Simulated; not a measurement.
# YCuO2, PBE: a self-consistent calculation at fixed positions

Program: an electronic-structure code (development build), plane waves with its own PAW datasets. The cell is a known structure type with other elements put in, at an estimated volume. It was generated, and needn't be a real material.

## Input

Lengths are in Å, energies in eV and positions fractional. Keys for the starting density, mixing and convergence are left out.

```yaml
crystal:
  lattice:
    - [3.88368605, 0.0, 0.0]
    - [0.0, 3.88368605, 0.0]
    - [0.0, 0.0, 3.20003045]
  atoms:
    - { symbol: "Y", position: [0.5, 0.5, 0.5] }
    - { symbol: Cu, position: [0.0, 0.0, 0.0] }
    - { symbol: O, position: [0.0, 0.5, 0.0] }
    - { symbol: O, position: [0.5, 0.0, 0.0] }
kpoints:
  mp_grid: { grid: [5, 5, 6], shift: [0.5, 0.5, 0.0] }
magnetization:
  spin_polarized: false
scf:
  occupations: { method: fermi_dirac }
  lower_state_search: "off"
hamiltonian:
  pseudopotentials: { kind: paw }
  xc: pbe
basis:
  ecutwfc: 420
```

## Result

- Free energy: -11611.6210 eV per cell, -2902.9053 eV per atom (its zero depends on the PAW datasets)
- Energy extrapolated to zero smearing: -11611.6008 eV per cell
- Valence electrons: 42
- k-points at the start of the run: 24
- Spin: not polarised

Electrons near each atom are the smooth valence density's integral over a sphere (radii in Å: Y 1.40, Cu 1.40, O 0.95). The spheres may overlap, only waves up to 11 Å⁻¹ are summed, and the values aren't ionic charges.

| Atom | Electrons |
|---|---|
| Y 1 | 8.90 |
| Cu 2 | 19.33 |
| O 3 | 5.72 |
| O 4 | 5.72 |

Long-wave Fourier components of the smooth valence density, as the integral over the cell of the density times exp(-iG·r), in electrons:

| h k l | d, Å | Re | Im |
|---|---|---|---|
| 0 1 0 | 3.884 | 9.29 | 0.00 |
| 1 0 0 | 3.884 | 9.29 | 0.00 |
| 0 0 1 | 3.200 | 18.6 | 0.00 |
| 1 1 0 | 2.746 | 10.2 | 0.00 |
| 1 -1 0 | 2.746 | 10.2 | 0.00 |
| 0 1 1 | 2.470 | 17.2 | 0.00 |
| 0 1 -1 | 2.470 | 17.2 | 0.00 |
| 1 0 1 | 2.470 | 17.2 | 0.00 |
| 1 0 -1 | 2.470 | 17.2 | 0.00 |
| 1 1 1 | 2.084 | 2.31 | 0.00 |
| 1 1 -1 | 2.084 | 2.31 | 0.00 |
| 1 -1 1 | 2.084 | 2.31 | 0.00 |
| 1 -1 -1 | 2.084 | 2.31 | 0.00 |
| 0 2 0 | 1.942 | 19.7 | 0.00 |

This state isn't known to be the ground state.
